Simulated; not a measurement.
# F, PBE: a self-consistent calculation at fixed positions

Program: an electronic-structure code (development build), plane waves with its own PAW datasets. The system is an isolated atom, molecule or cluster in a periodic box.

## Input

Lengths are in Å, energies in eV and positions fractional. Keys for the starting density, mixing and convergence are left out.

```yaml
crystal:
  lattice:
    - [6.520617, 0.0, 0.0]
    - [0.0, 6.201532, 0.0]
    - [0.0, 0.0, 9.713248]
  atoms:
    - { symbol: F, position: [0.969967, 0.371191, 0.699525] }
kpoints:
  mp_grid: { grid: [1, 1, 1], shift: [0.0, 0.0, 0.0] }
magnetization:
  spin_polarized: false
scf:
  occupations: { method: fermi_dirac }
  lower_state_search: "off"
hamiltonian:
  pseudopotentials: { kind: paw }
  xc: pbe
basis:
  ecutwfc: 420
```

## Result

- Free energy: -804.0278 eV per cell, -804.0278 eV per atom (its zero depends on the PAW datasets)
- Energy extrapolated to zero smearing: -803.8926 eV per cell
- Valence electrons: 7
- k-points at the start of the run: 1
- Spin: not polarised

Electrons near each atom are the smooth valence density's integral over a sphere (radii in Å: F 0.96). The spheres may overlap, only waves up to 11 Å⁻¹ are summed, and the values aren't ionic charges.

| Atom | Electrons |
|---|---|
| F 1 | 6.24 |

Long-wave Fourier components of the smooth valence density, as its integral over the cell times exp(-iG·r), in electrons:

| h k l | d, Å | Re | Im |
|---|---|---|---|
| 0 0 1 | 9.713 | -2.12 | 6.46 |
| 1 0 0 | 6.521 | 6.44 | 1.23 |
| 0 1 0 | 6.202 | -4.50 | -4.72 |
| 1 0 1 | 5.414 | -3.09 | 5.58 |
| 1 0 -1 | 5.414 | -0.82 | -6.33 |
| 0 1 1 | 5.227 | 5.72 | -2.72 |
| 0 1 -1 | 5.227 | -2.99 | 5.58 |
| 0 0 2 | 4.857 | -5.02 | -3.70 |
| 1 1 0 | 4.494 | -3.32 | -5.14 |
| 1 -1 0 | 4.494 | -4.98 | 3.56 |
| 1 1 1 | 4.078 | 5.76 | -1.51 |
| 1 1 -1 | 4.078 | -3.75 | 4.63 |
| 1 -1 1 | 4.078 | -1.78 | -5.68 |
| 1 -1 -1 | 4.078 | 4.80 | 3.52 |

This state isn't known to be the ground state.
